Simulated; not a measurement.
# SiO5H5, r2SCAN: a self-consistent calculation at fixed positions

Program: an electronic-structure code (development build), plane waves with its own PAW datasets. The system is an isolated atom, molecule or cluster in a periodic box.

## Input

Lengths are in Å, energies in eV and positions fractional. Keys for the starting density, mixing and convergence are left out.

```yaml
crystal:
  lattice:
    - [13.52036, 0.0, 0.0]
    - [0.0, 13.52036, 0.0]
    - [0.0, 0.0, 13.52036]
  atoms:
    - { symbol: Si, position: [0.5, 0.5, 0.5], spin: 1.0 }
    - { symbol: O, position: [0.627979943, 0.5, 0.5] }
    - { symbol: H, position: [0.658304579, 0.5, 0.565087025] }
    - { symbol: O, position: [0.436010029, 0.610833881, 0.5] }
    - { symbol: H, position: [0.42084771, 0.637095787, 0.565087025] }
    - { symbol: O, position: [0.436010029, 0.389166119, 0.5] }
    - { symbol: H, position: [0.42084771, 0.362904213, 0.565087025] }
    - { symbol: O, position: [0.5, 0.5, 0.627979943] }
    - { symbol: H, position: [0.5, 0.565087025, 0.658304579] }
    - { symbol: O, position: [0.5, 0.5, 0.372020057] }
    - { symbol: H, position: [0.5, 0.565087025, 0.341695421] }
kpoints:
  mp_grid: { grid: [1, 1, 1], shift: [0.0, 0.0, 0.0] }
magnetization:
  spin_polarized: true
scf:
  occupations: { method: fermi_dirac }
hamiltonian:
  pseudopotentials: { kind: paw }
  xc: r2scan
basis:
  ecutwfc: 500
```

## Result

- Free energy: -3561.2836 eV per cell, -323.7531 eV per atom (its zero depends on the PAW datasets)
- Energy extrapolated to zero smearing: -3561.1970 eV per cell
- Valence electrons: 39
- k-points at the start of the run: 1
- Spin: collinear
- Total spin moment of the cell: about -1.0 μB

Electrons near each atom are the smooth valence density's integral over a sphere (radii in Å: Si 1.40, O 0.95, H 0.66). The spheres may overlap, only waves up to 11 Å⁻¹ are summed, and the values aren't ionic charges. The spin moments are the program's own, from other spheres that don't overlap.

| Atom | Electrons | Spin moment, μB |
|---|---|---|
| Si 1 | 6.44 | 0.01 |
| O 2 | 5.88 | -0.06 |
| H 3 | 1.03 | 0.00 |
| O 4 | 5.91 | -0.03 |
| H 5 | 1.05 | 0.00 |
| O 6 | 5.89 | -0.05 |
| H 7 | 1.04 | 0.00 |
| O 8 | 5.88 | -0.10 |
| H 9 | 1.04 | 0.00 |
| O 10 | 5.85 | -0.12 |
| H 11 | 1.03 | 0.00 |

Long-wave Fourier components of the smooth valence density, as its integral over the cell times exp(-iG·r), in electrons:

| h k l | d, Å | Re | Im |
|---|---|---|---|
| 0 0 1 | 13.520 | -33.5 | 0.86 |
| 0 1 0 | 13.520 | -34.6 | 0.57 |
| 1 0 0 | 13.520 | -34.7 | -0.49 |
| 0 1 1 | 9.560 | 29.3 | -1.03 |
| 0 1 -1 | 9.560 | 29.3 | 0.32 |
| 1 0 1 | 9.560 | 29.4 | -0.20 |
| 1 0 -1 | 9.560 | 29.4 | 1.15 |
| 1 1 0 | 9.560 | 30.7 | -1.42 |
| 1 -1 0 | 9.560 | 30.7 | -0.32 |
| 1 1 1 | 7.806 | -25.6 | 1.71 |
| 1 1 -1 | 7.806 | -25.7 | 0.66 |
| 1 -1 1 | 7.806 | -25.6 | 1.03 |
| 1 -1 -1 | 7.806 | -25.7 | -0.02 |
| 0 0 2 | 6.760 | 21.0 | -1.45 |

This state isn't known to be the ground state.
